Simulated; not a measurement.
# LuNWH2, PBE: a self-consistent calculation at fixed positions

Program: an electronic-structure code (development build), plane waves with its own PAW datasets. The cell is a stack of two films. It was generated, and needn't be a real material.

## Input

Lengths are in Å, energies in eV and positions fractional. Keys for the starting density, mixing and convergence are left out.

```yaml
crystal:
  lattice:
    - [3.359054, 0.018637, -0.039509]
    - [1.695668, 2.966852, 0.006025]
    - [-0.071283, 0.053707, 6.082598]
  atoms:
    - { symbol: Lu, position: [0.704528, 0.890094, 0.335335] }
    - { symbol: "N", position: [0.111124, 0.146124, 0.067547] }
    - { symbol: W, position: [0.062969, 0.792901, 0.694263] }
    - { symbol: H, position: [0.360688, 0.156729, 0.81195] }
    - { symbol: H, position: [0.798102, 0.474657, 0.591606] }
kpoints:
  mp_grid: { grid: [6, 6, 3], shift: [0.0, 0.5, 0.0] }
magnetization:
  spin_polarized: false
scf:
  occupations: { method: fermi_dirac }
  lower_state_search: "off"
hamiltonian:
  pseudopotentials: { kind: paw }
  xc: pbe
basis:
  ecutwfc: 420
```

## Result

- Free energy: -25528.9488 eV per cell, -5105.7898 eV per atom (its zero depends on the PAW datasets)
- Energy extrapolated to zero smearing: -25528.8964 eV per cell
- Valence electrons: 46
- k-points at the start of the run: 54
- Spin: not polarised

Electrons near each atom are the smooth valence density's integral over a sphere (radii in Å: Lu 1.40, N 1.02, W 1.40, H 0.66). The spheres may overlap, only waves up to 11 Å⁻¹ are summed, and the values aren't ionic charges.

| Atom | Electrons |
|---|---|
| Lu 1 | 23.23 |
| N 2 | 4.49 |
| W 3 | 12.38 |
| H 4 | 0.62 |
| H 5 | 0.72 |

Long-wave Fourier components of the smooth valence density, as its integral over the cell times exp(-iG·r), in electrons:

| h k l | d, Å | Re | Im |
|---|---|---|---|
| 0 0 1 | 6.081 | -11.7 | -8.81 |
| 0 0 2 | 3.040 | -11.6 | 7.58 |
| 0 1 0 | 2.957 | 16.8 | 14.6 |
| 1 1 0 | 2.934 | -10.6 | 11.3 |
| 1 0 0 | 2.906 | 4.00 | 11.5 |
| 0 1 1 | 2.678 | -2.13 | -19.6 |
| 1 1 -1 | 2.655 | 3.16 | -23.0 |
| 1 0 -1 | 2.652 | -12.6 | -17.4 |
| 0 1 -1 | 2.641 | -7.24 | 0.22 |
| 1 1 1 | 2.631 | 7.18 | 5.87 |
| 1 0 1 | 2.593 | 16.3 | -1.33 |
| 0 1 2 | 2.139 | -11.3 | -0.33 |
| 1 0 -2 | 2.132 | 12.9 | 2.20 |
| 1 1 -2 | 2.124 | 9.85 | 3.72 |

This state isn't known to be the ground state.
